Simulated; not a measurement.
# SmSe, B3LYP: a self-consistent calculation at fixed positions

Program: an electronic-structure code (development build), plane waves with its own PAW datasets. The cell matches entry 9008721 of the Crystallography Open Database, at 1.034 times its volume per atom.

## Input

Lengths are in Å, energies in eV and positions fractional. Keys for the starting density, mixing and convergence are left out.

```yaml
crystal:
  lattice:
    - [0.0, 3.13426, 3.13426]
    - [3.13426, 0.0, 3.13426]
    - [3.13426, 3.13426, 0.0]
  atoms:
    - { symbol: Sm, position: [0.0, 0.0, 0.0] }
    - { symbol: Se, position: [0.5, 0.5, 0.5] }
kpoints:
  mp_grid: { grid: [3, 3, 3], shift: [0, 0, 0] }
magnetization:
  spin_polarized: false
scf:
  occupations: { method: gaussian, width: 0.0171 }
hamiltonian:
  pseudopotentials: { kind: paw }
  xc: b3lyp
basis:
  ecutwfc: 420
```

## Result

The hybrid ran on the mesh above. Its free energy and density were then corrected to a 5×5×5 mesh, by adding the change that a BLYP run showed between the two meshes.

- Free energy: -13736.8958 eV per cell, -6868.4479 eV per atom (its zero depends on the PAW datasets)
- Valence electrons: 32
- Spin: not polarised

Electrons near each atom are the smooth valence density's integral over a sphere (radii in Å: Sm 1.40, Se 1.40). The spheres may overlap, only waves up to 11 Å⁻¹ are summed, and the values aren't ionic charges.

| Atom | Electrons |
|---|---|
| Sm 1 | 13.81 |
| Se 2 | 15.17 |

Long-wave Fourier components of the smooth valence density, as its integral over the cell times exp(-iG·r), in electrons:

| h k l | d, Å | Re | Im |
|---|---|---|---|
| 0 0 1 | 3.619 | -1.98 | 0.00 |
| 0 1 0 | 3.619 | -1.95 | 0.00 |
| 1 0 0 | 3.619 | -1.98 | 0.00 |
| 1 1 1 | 3.619 | -1.98 | 0.00 |
| 0 1 1 | 3.134 | 20.5 | 0.00 |
| 1 0 1 | 3.134 | 20.5 | 0.00 |
| 1 1 0 | 3.134 | 20.5 | 0.00 |
| 0 1 -1 | 2.216 | 14.8 | 0.00 |
| 1 0 -1 | 2.216 | 14.8 | 0.00 |
| 1 1 2 | 2.216 | 14.8 | 0.00 |
| 1 2 1 | 2.216 | 14.8 | 0.00 |
| 1 -1 0 | 2.216 | 14.8 | 0.00 |
| 2 1 1 | 2.216 | 14.8 | 0.00 |
| 0 1 2 | 1.890 | -2.46 | 0.00 |

This state isn't known to be the ground state.
